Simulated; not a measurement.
# Tl4Au2Ca2, r2SCAN with spin-orbit coupling: a self-consistent calculation at fixed positions

Program: an electronic-structure code (development build), plane waves with its own PAW datasets. The cell is a known structure type with other elements put in, then strained and with its atoms displaced. It was generated, and needn't be a real material.

## Input

Lengths are in Å, energies in eV and positions fractional. Keys for the starting density, mixing and convergence are left out.

```yaml
crystal:
  lattice:
    - [4.589847, -0.17656, 0.076391]
    - [2.502841, -5.601181, -0.184929]
    - [-0.127169, -0.315417, -7.807812]
  atoms:
    - { symbol: Tl, position: [0.358876, 0.278629, 0.965294] }
    - { symbol: Tl, position: [0.650407, 0.720715, 0.473435] }
    - { symbol: Tl, position: [0.633601, 0.734954, 0.061301] }
    - { symbol: Tl, position: [0.39228, 0.254939, 0.549192] }
    - { symbol: Au, position: [0.794419, 0.433837, 0.728829] }
    - { symbol: Au, position: [0.178962, 0.582211, 0.266622] }
    - { symbol: Ca, position: [0.056304, 0.861502, 0.738888] }
    - { symbol: Ca, position: [0.900879, 0.13738, 0.226688] }
kpoints:
  mp_grid: { grid: [5, 4, 3], shift: [0.5, 0.5, 0.5] }
magnetization:
  noncollinear: true
  spin_orbit: true
scf:
  occupations: { method: methfessel_paxton, width: 0.0132 }
hamiltonian:
  pseudopotentials: { kind: paw_fr }
  xc: r2scan
basis:
  ecutwfc: 500
```

## Result

- Free energy: -75624.3846 eV per cell, -9453.0481 eV per atom (its zero depends on the PAW datasets)
- Energy extrapolated to zero smearing: -75624.3846 eV per cell
- Valence electrons: 110
- k-points at the start of the run: 30
- Spin: spinor wavefunctions, with every site's spin moment under 0.01 μB

Electrons near each atom are the smooth valence density's integral over a sphere (radii in Å: Tl 1.40, Au 1.40, Ca 1.40). The spheres may overlap, only waves up to 11 Å⁻¹ are summed, and the values aren't ionic charges.

| Atom | Electrons |
|---|---|
| Tl 1 | 11.40 |
| Tl 2 | 11.55 |
| Tl 3 | 11.41 |
| Tl 4 | 11.43 |
| Au 5 | 18.00 |
| Au 6 | 17.95 |
| Ca 7 | 8.37 |
| Ca 8 | 8.39 |

Long-wave Fourier components of the smooth valence density, as its integral over the cell times exp(-iG·r), in electrons:

| h k l | d, Å | Re | Im |
|---|---|---|---|
| 0 0 1 | 7.785 | -3.89 | -0.23 |
| 0 1 0 | 5.487 | -24.0 | 1.45 |
| 0 1 1 | 4.670 | 16.0 | -2.22 |
| 1 1 0 | 4.347 | -8.41 | 2.89 |
| 0 1 -1 | 4.320 | -9.41 | -1.20 |
| 1 0 0 | 4.112 | -1.91 | 3.91 |
| 0 0 2 | 3.892 | -10.9 | -8.29 |
| 1 1 -1 | 3.800 | -15.8 | -0.63 |
| 1 1 1 | 3.791 | 16.0 | 0.70 |
| 1 0 -1 | 3.737 | 13.0 | -0.52 |
| 1 0 1 | 3.542 | -12.8 | -3.41 |
| 0 1 2 | 3.306 | 9.48 | -3.18 |
| 0 1 -2 | 3.058 | 12.3 | -0.51 |
| 1 2 0 | 2.973 | 13.7 | 0.24 |

This state isn't known to be the ground state.
